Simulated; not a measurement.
# La2Si4Al2, a composed functional: a self-consistent calculation at fixed positions

Program: an electronic-structure code (development build), plane waves with its own PAW datasets. The cell matches entry 7222181 of the Crystallography Open Database, at 0.984 times its volume per atom.

## Input

Lengths are in Å, energies in eV and positions fractional. Keys for the starting density, mixing and convergence are left out.

```yaml
crystal:
  lattice:
    - [2.0864, 3.613749, 0.0]
    - [-2.0864, 3.613749, 0.0]
    - [0.0, 0.0, 11.373765]
  atoms:
    - { symbol: La, position: [0.0, 0.0, 0.1867] }
    - { symbol: La, position: [0.0, 0.0, 0.8133] }
    - { symbol: Si, position: [0.3333, 0.3334, 0.9935] }
    - { symbol: Si, position: [0.6667, 0.6666, 0.0065] }
    - { symbol: Si, position: [0.3333, 0.3334, 0.3593] }
    - { symbol: Si, position: [0.6667, 0.6666, 0.6407] }
    - { symbol: Al, position: [0.3333, 0.3334, 0.583] }
    - { symbol: Al, position: [0.6667, 0.6666, 0.417] }
kpoints:
  mp_grid: { grid: [5, 5, 2], shift: [0.0, 0.0, 0.0] }
magnetization:
  spin_polarized: false
scf:
  occupations: { method: methfessel_paxton, width: 0.0147 }
  lower_state_search: "off"
hamiltonian:
  pseudopotentials: { kind: paw }
  xc: { exchange: { rpbe: 0.89, rpw86: 0.11 }, correlation: pbe }
basis:
  ecutwfc: 420
```

## Result

- Free energy: -16175.8378 eV per cell, -2021.9797 eV per atom (its zero depends on the PAW datasets)
- Energy extrapolated to zero smearing: -16175.8377 eV per cell
- Valence electrons: 44
- k-points at the start of the run: 18
- Spin: not polarised

Electrons near each atom are the smooth valence density's integral over a sphere (radii in Å: La 1.40, Si 1.40, Al 1.40). The spheres may overlap, only waves up to 11 Å⁻¹ are summed, and the values aren't ionic charges.

| Atom | Electrons |
|---|---|
| La 1 | 8.26 |
| La 2 | 8.26 |
| Si 3 | 3.49 |
| Si 4 | 3.49 |
| Si 5 | 3.52 |
| Si 6 | 3.52 |
| Al 7 | 2.18 |
| Al 8 | 2.18 |

Long-wave Fourier components of the smooth valence density, as its integral over the cell times exp(-iG·r), in electrons:

| h k l | d, Å | Re | Im |
|---|---|---|---|
| 0 0 1 | 11.374 | 5.86 | 0.00 |
| 0 0 2 | 5.687 | -4.75 | 0.00 |
| 0 0 3 | 3.791 | -3.60 | 0.00 |
| 0 1 0 | 3.614 | 6.19 | 0.00 |
| 1 0 0 | 3.614 | 6.20 | 0.00 |
| 1 1 0 | 3.614 | 6.20 | 0.00 |
| 0 1 1 | 3.444 | 2.70 | 0.00 |
| 0 1 -1 | 3.444 | 5.31 | 0.00 |
| 1 0 1 | 3.444 | 2.70 | 0.00 |
| 1 0 -1 | 3.444 | 5.31 | 0.00 |
| 1 1 1 | 3.444 | 5.31 | 0.00 |
| 1 1 -1 | 3.444 | 2.70 | 0.00 |
| 0 1 2 | 3.050 | -5.46 | 0.00 |
| 0 1 -2 | 3.050 | -8.25 | 0.00 |

This state isn't known to be the ground state.
